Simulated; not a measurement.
# ZnAl2Se3, r2SCAN: a self-consistent calculation at fixed positions

Program: an electronic-structure code (development build), plane waves with its own PAW datasets. The cell is a crystal's, with a point defect. It was generated, and needn't be a real material.

## Input

Lengths are in Å, energies in eV and positions fractional. Keys for the starting density, mixing and convergence are left out.

```yaml
crystal:
  lattice:
    - [0.209952, 5.439732, 0.136552]
    - [5.554027, 0.209952, -0.099897]
    - [2.980925, 2.689605, -5.165228]
  atoms:
    - { symbol: Zn, position: [0.948849, 0.958071, 0.038032] }
    - { symbol: Al, position: [0.742781, 0.254137, 0.459139] }
    - { symbol: Se, position: [0.358788, 0.422001, 0.708641] }
    - { symbol: Se, position: [0.880721, 0.920123, 0.728298] }
    - { symbol: Se, position: [0.204421, 0.656682, 0.233703] }
    - { symbol: Al, position: [0.485716, 0.432737, 0.020484] }
kpoints:
  mp_grid: { grid: [4, 4, 4], shift: [0.0, 0.5, 0.0] }
magnetization:
  spin_polarized: false
scf:
  occupations: { method: cold, width: 0.0183 }
  lower_state_search: "off"
hamiltonian:
  pseudopotentials: { kind: paw }
  xc: r2scan
basis:
  ecutwfc: 500
```

## Result

- Free energy: -20842.6269 eV per cell, -3473.7711 eV per atom (its zero depends on the PAW datasets)
- Energy extrapolated to zero smearing: -20842.6269 eV per cell
- Valence electrons: 66
- k-points at the start of the run: 32
- Spin: not polarised

Electrons near each atom are the smooth valence density's integral over a sphere (radii in Å: Zn 1.40, Al 1.40, Se 1.40). The spheres may overlap, only waves up to 11 Å⁻¹ are summed, and the values aren't ionic charges.

| Atom | Electrons |
|---|---|
| Zn 1 | 11.19 |
| Al 2 | 2.01 |
| Se 3 | 15.05 |
| Se 4 | 15.24 |
| Se 5 | 15.13 |
| Al 6 | 1.86 |

Long-wave Fourier components of the smooth valence density, as its integral over the cell times exp(-iG·r), in electrons:

| h k l | d, Å | Re | Im |
|---|---|---|---|
| 0 0 1 | 5.176 | 6.04 | 10.4 |
| 0 1 1 | 4.967 | 20.2 | 11.0 |
| 1 0 0 | 4.912 | 13.4 | -9.85 |
| 0 1 0 | 4.804 | 0.87 | 12.1 |
| 1 0 1 | 4.701 | -1.57 | -2.55 |
| 1 1 1 | 4.035 | -5.77 | -2.31 |
| 1 -1 0 | 3.732 | 20.6 | 11.6 |
| 1 1 0 | 3.198 | 21.4 | 35.8 |
| 1 1 2 | 3.166 | 7.23 | -30.9 |
| 1 -1 -1 | 3.123 | 7.55 | -30.3 |
| 1 0 -1 | 2.984 | 17.1 | 5.84 |
| 0 1 2 | 2.983 | 13.7 | -8.05 |
| 1 -1 1 | 2.940 | 0.31 | 27.7 |
| 0 1 -1 | 2.877 | -1.04 | -0.53 |

This state isn't known to be the ground state.
